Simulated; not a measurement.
# PdHf, PBE: a self-consistent calculation at fixed positions

Program: an electronic-structure code (development build), plane waves with its own PAW datasets. The cell is a known structure type with other elements put in, at an estimated volume. It was generated, and needn't be a real material.

## Input

Lengths are in Å, energies in eV and positions fractional. Keys for the starting density, mixing and convergence are left out.

```yaml
crystal:
  lattice:
    - [3.20554, 0.0, 0.0]
    - [0.0, 3.20554, 0.0]
    - [0.0, 0.0, 3.20554]
  atoms:
    - { symbol: Pd, position: [0.5, 0.5, 0.5] }
    - { symbol: Hf, position: [0.0, 0.0, 0.0] }
kpoints:
  mp_grid: { grid: [6, 6, 6], shift: [0.5, 0.5, 0.5] }
magnetization:
  spin_polarized: false
scf:
  occupations: { method: fermi_dirac }
  lower_state_search: "off"
hamiltonian:
  pseudopotentials: { kind: paw }
  xc: pbe
basis:
  ecutwfc: 420
```

## Result

- Free energy: -22695.2364 eV per cell, -11347.6182 eV per atom (its zero depends on the PAW datasets)
- Energy extrapolated to zero smearing: -22695.2151 eV per cell
- Valence electrons: 44
- k-points at the start of the run: 10
- Spin: not polarised

Electrons near each atom are the smooth valence density's integral over a sphere (radii in Å: Pd 1.40, Hf 1.40). The spheres may overlap, only waves up to 11 Å⁻¹ are summed, and the values aren't ionic charges.

| Atom | Electrons |
|---|---|
| Pd 1 | 17.65 |
| Hf 2 | 24.15 |

Long-wave Fourier components of the smooth valence density, as its integral over the cell times exp(-iG·r), in electrons:

| h k l | d, Å | Re | Im |
|---|---|---|---|
| 0 0 1 | 3.205 | 5.86 | 0.00 |
| 0 1 0 | 3.205 | 5.86 | 0.00 |
| 1 0 0 | 3.205 | 5.86 | 0.00 |
| 0 1 1 | 2.267 | 22.6 | 0.00 |
| 0 1 -1 | 2.267 | 22.6 | 0.00 |
| 1 0 1 | 2.267 | 22.6 | 0.00 |
| 1 0 -1 | 2.267 | 22.6 | 0.00 |
| 1 1 0 | 2.267 | 22.6 | 0.00 |
| 1 -1 0 | 2.267 | 22.6 | 0.00 |
| 1 1 1 | 1.851 | 4.62 | 0.00 |
| 1 1 -1 | 1.851 | 4.62 | 0.00 |
| 1 -1 1 | 1.851 | 4.62 | 0.00 |
| 1 -1 -1 | 1.851 | 4.62 | 0.00 |
| 0 0 2 | 1.603 | 13.7 | 0.00 |

This state isn't known to be the ground state.
